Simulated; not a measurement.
# Ga9Mg9Y9, a composed functional: a self-consistent calculation at fixed positions

Program: an electronic-structure code (development build), plane waves with its own PAW datasets. The cell is a slab in vacuum. It was generated, and needn't be a real material.

## Input

Lengths are in Å, energies in eV and positions fractional. Keys for the starting density, mixing and convergence are left out.

```yaml
crystal:
  lattice:
    - [8.688912, 0.0, 0.0]
    - [3.244129, -6.800356, 0.0]
    - [0.0, 0.0, 27.94740016]
  atoms:
    - { symbol: Ga, position: [0.620389, 0.70071, 0.30414278] }
    - { symbol: Ga, position: [0.318389, 0.878668, 0.43766656] }
    - { symbol: Ga, position: [0.995967, 0.944601, 0.57900211] }
    - { symbol: Ga, position: [0.082559, 0.457645, 0.4046824] }
    - { symbol: Ga, position: [0.752752, 0.663507, 0.52362993] }
    - { symbol: Ga, position: [0.445638, 0.79198, 0.66844106] }
    - { symbol: Mg, position: [0.021589, 0.843231, 0.38724755] }
    - { symbol: Mg, position: [0.650363, 0.061018, 0.51664416] }
    - { symbol: Mg, position: [0.386345, 0.175977, 0.65855201] }
    - { symbol: Mg, position: [0.855089, 0.338358, 0.34591032] }
    - { symbol: Mg, position: [0.538825, 0.431373, 0.49163323] }
    - { symbol: Mg, position: [0.20507, 0.643633, 0.6212677] }
    - { symbol: Mg, position: [0.707794, 0.040613, 0.31266163] }
    - { symbol: Mg, position: [0.356623, 0.204171, 0.4526515] }
    - { symbol: Mg, position: [0.040799, 0.363644, 0.59048696] }
    - { symbol: Ga, position: [0.65901, 0.211914, 0.42224555] }
    - { symbol: Ga, position: [0.400331, 0.300483, 0.55360412] }
    - { symbol: Ga, position: [0.045061, 0.470847, 0.69585722] }
    - { symbol: "Y", position: [0.387559, 0.547656, 0.36216382] }
    - { symbol: "Y", position: [0.074775, 0.669648, 0.51034242] }
    - { symbol: "Y", position: [0.747982, 0.86692, 0.62752404] }
    - { symbol: "Y", position: [0.711155, 0.76167, 0.42140945] }
    - { symbol: "Y", position: [0.364715, 0.900199, 0.55134665] }
    - { symbol: "Y", position: [0.033508, 0.075542, 0.68275783] }
    - { symbol: "Y", position: [0.319017, 0.077282, 0.33519526] }
    - { symbol: "Y", position: [0.991864, 0.229432, 0.47626701] }
    - { symbol: "Y", position: [0.659846, 0.366149, 0.6133925] }
kpoints:
  mp_grid: { grid: [3, 3, 1], shift: [0.0, 0.5, 0.0] }
magnetization:
  spin_polarized: false
scf:
  occupations: { method: fermi_dirac, width: 0.1066 }
  lower_state_search: "off"
hamiltonian:
  pseudopotentials: { kind: paw }
  xc:
    exchange: { pbe: { weight: 1.0, kappa: 0.73, mu: 0.1811 } }
    correlation: { pbe: { weight: 1.0, beta: 0.0774 } }
efield:
  axis: 3
  dipole_correction: true
basis:
  ecutwfc: 420
```

## Result

- Free energy: -85503.1257 eV per cell, -3166.7824 eV per atom (its zero depends on the PAW datasets)
- Energy extrapolated to zero smearing: -85502.6884 eV per cell
- Valence electrons: 306
- k-points at the start of the run: 5
- Spin: not polarised

Electrons near each atom are the smooth valence density's integral over a sphere (radii in Å: Ga 1.40, Mg 1.40, Y 1.40). The spheres may overlap, only waves up to 11 Å⁻¹ are summed, and the values aren't ionic charges.

| Atom | Electrons |
|---|---|
| Ga 1 | 11.75 |
| Ga 2 | 11.93 |
| Ga 3 | 12.13 |
| Ga 4 | 12.00 |
| Ga 5 | 12.00 |
| Ga 6 | 11.80 |
| Mg 7 | 8.87 |
| Mg 8 | 9.14 |
| Mg 9 | 8.87 |
| Mg 10 | 8.78 |
| Mg 11 | 9.09 |
| Mg 12 | 8.96 |
| Mg 13 | 8.74 |
| Mg 14 | 9.06 |
| Mg 15 | 8.88 |
| Ga 16 | 11.97 |
| Ga 17 | 12.11 |
| Ga 18 | 11.70 |
| Y 19 | 8.75 |
| Y 20 | 8.85 |
| Y 21 | 8.79 |
| Y 22 | 8.77 |
| Y 23 | 8.76 |
| Y 24 | 8.75 |
| Y 25 | 8.71 |
| Y 26 | 8.75 |
| Y 27 | 8.72 |

Long-wave Fourier components of the smooth valence density, as its integral over the cell times exp(-iG·r), in electrons:

| h k l | d, Å | Re | Im |
|---|---|---|---|
| 0 0 1 | 27.947 | -227 | 4.24 |
| 0 0 2 | 13.974 | 64.8 | -4.21 |
| 0 0 3 | 9.316 | 42.2 | -0.21 |
| 1 0 0 | 7.842 | -8.33 | -1.37 |
| 1 0 1 | 7.551 | 26.9 | 19.2 |
| 1 0 -1 | 7.551 | -13.3 | -14.7 |
| 0 0 4 | 6.987 | -39.7 | 4.70 |
| 1 0 2 | 6.839 | -17.0 | -11.3 |
| 1 0 -2 | 6.839 | 8.64 | 8.22 |
| 0 1 0 | 6.800 | 5.44 | -1.13 |
| 1 1 0 | 6.783 | -20.0 | 2.00 |
| 0 1 1 | 6.608 | -2.48 | 2.57 |
| 0 1 -1 | 6.608 | -4.81 | 5.36 |
| 1 1 1 | 6.591 | 7.02 | -13.4 |

This state isn't known to be the ground state.
